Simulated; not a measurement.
# CsZn4As3, r2SCAN: a self-consistent calculation at fixed positions

Program: an electronic-structure code (development build), plane waves with its own PAW datasets. The cell is strained, with displaced atoms. It was generated, and needn't be a real material.

## Input

Lengths are in Å, energies in eV and positions fractional. Keys for the starting density, mixing and convergence are left out.

```yaml
crystal:
  lattice:
    - [4.157243, -0.015785, 0.01071]
    - [-0.015785, 4.154084, -0.005177]
    - [0.027092, -0.013096, 10.505662]
  atoms:
    - { symbol: Cs, position: [0.030903, 0.9585, 0.487775] }
    - { symbol: Zn, position: [0.019454, 0.510868, 0.173606] }
    - { symbol: Zn, position: [0.476772, 0.001318, 0.13677] }
    - { symbol: Zn, position: [0.983446, 0.5094, 0.846126] }
    - { symbol: Zn, position: [0.54186, 0.001792, 0.857253] }
    - { symbol: As, position: [0.526205, 0.476459, 0.284636] }
    - { symbol: As, position: [0.548714, 0.512554, 0.704042] }
    - { symbol: As, position: [0.00599, 0.949408, 0.008419] }
kpoints:
  mp_grid: { grid: [4, 4, 2], shift: [0.0, 0.0, 0.0] }
magnetization:
  spin_polarized: false
scf:
  occupations: { method: fermi_dirac }
  lower_state_search: "off"
hamiltonian:
  pseudopotentials: { kind: paw }
  xc: r2scan
basis:
  ecutwfc: 500
```

## Result

- Free energy: -33584.7969 eV per cell, -4198.0996 eV per atom (its zero depends on the PAW datasets)
- Energy extrapolated to zero smearing: -33584.7910 eV per cell
- Valence electrons: 102
- k-points at the start of the run: 20
- Spin: not polarised

Electrons near each atom are the smooth valence density's integral over a sphere (radii in Å: Cs 1.40, Zn 1.40, As 1.40). The spheres may overlap, only waves up to 11 Å⁻¹ are summed, and the values aren't ionic charges.

| Atom | Electrons |
|---|---|
| Cs 1 | 6.70 |
| Zn 2 | 11.40 |
| Zn 3 | 11.35 |
| Zn 4 | 11.29 |
| Zn 5 | 11.22 |
| As 6 | 14.25 |
| As 7 | 14.13 |
| As 8 | 14.35 |

Long-wave Fourier components of the smooth valence density, as its integral over the cell times exp(-iG·r), in electrons:

| h k l | d, Å | Re | Im |
|---|---|---|---|
| 0 0 1 | 10.505 | 25.8 | -2.09 |
| 0 0 2 | 5.253 | -17.5 | -1.01 |
| 1 0 0 | 4.157 | -6.37 | 5.18 |
| 0 1 0 | 4.154 | -7.87 | 5.24 |
| 1 0 1 | 3.872 | 4.40 | -1.30 |
| 0 1 -1 | 3.866 | 17.1 | 3.10 |
| 0 1 1 | 3.860 | 12.8 | 3.16 |
| 1 0 -1 | 3.859 | 17.2 | 0.64 |
| 0 0 3 | 3.502 | -11.3 | 1.41 |
| 1 0 2 | 3.268 | 23.0 | -3.55 |
| 0 1 -2 | 3.262 | 35.4 | 4.79 |
| 0 1 2 | 3.254 | 38.0 | 4.05 |
| 1 0 -2 | 3.252 | 31.2 | -7.19 |
| 1 -1 0 | 2.950 | -1.67 | -10.2 |

This state isn't known to be the ground state.
